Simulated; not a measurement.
# Mg2CuRu, r2SCAN: a self-consistent calculation at fixed positions

Program: an electronic-structure code (development build), plane waves with its own PAW datasets. The cell is a known structure type with other elements put in, then strained and with its atoms displaced. It was generated, and needn't be a real material.

## Input

Lengths are in Å, energies in eV and positions fractional. Keys for the starting density, mixing and convergence are left out.

```yaml
crystal:
  lattice:
    - [-0.020766, 3.326299, 3.289351]
    - [3.453756, 0.007727, 3.260857]
    - [3.516326, 3.360376, -0.054843]
  atoms:
    - { symbol: Mg, position: [0.255534, 0.231275, 0.241114] }
    - { symbol: Mg, position: [0.760082, 0.728147, 0.756016] }
    - { symbol: Cu, position: [0.492874, 0.494195, 0.511512] }
    - { symbol: Ru, position: [0.999031, 0.01251, 0.958153] }
kpoints:
  mp_grid: { grid: [5, 5, 5], shift: [0.5, 0.5, 0.0] }
magnetization:
  spin_polarized: false
scf:
  occupations: { method: fermi_dirac }
  lower_state_search: "off"
hamiltonian:
  pseudopotentials: { kind: paw }
  xc: r2scan
basis:
  ecutwfc: 500
```

## Result

- Free energy: -16373.4789 eV per cell, -4093.3697 eV per atom (its zero depends on the PAW datasets)
- Energy extrapolated to zero smearing: -16373.4355 eV per cell
- Valence electrons: 55
- k-points at the start of the run: 63
- Spin: not polarised

Electrons near each atom are the smooth valence density's integral over a sphere (radii in Å: Mg 1.40, Cu 1.40, Ru 1.40). The spheres may overlap, only waves up to 11 Å⁻¹ are summed, and the values aren't ionic charges.

| Atom | Electrons |
|---|---|
| Mg 1 | 8.89 |
| Mg 2 | 8.90 |
| Cu 3 | 18.22 |
| Ru 4 | 14.84 |

Long-wave Fourier components of the smooth valence density, as its integral over the cell times exp(-iG·r), in electrons:

| h k l | d, Å | Re | Im |
|---|---|---|---|
| 0 0 1 | 3.956 | -3.90 | 4.31 |
| 1 0 0 | 3.903 | -4.06 | -0.66 |
| 1 1 1 | 3.872 | -5.34 | 2.03 |
| 0 1 0 | 3.862 | -4.51 | -1.55 |
| 0 1 1 | 3.494 | 11.3 | -0.60 |
| 1 0 1 | 3.339 | 10.6 | 3.04 |
| 1 1 0 | 3.302 | 10.9 | -0.71 |
| 1 0 -1 | 2.430 | 33.1 | -1.17 |
| 1 1 2 | 2.429 | 32.5 | 3.75 |
| 1 -1 0 | 2.400 | 32.9 | -1.49 |
| 1 2 1 | 2.371 | 32.5 | 4.10 |
| 0 1 -1 | 2.357 | 32.2 | 0.40 |
| 2 1 1 | 2.339 | 32.4 | 2.59 |
| 0 1 2 | 2.110 | -7.09 | 3.85 |

This state isn't known to be the ground state.
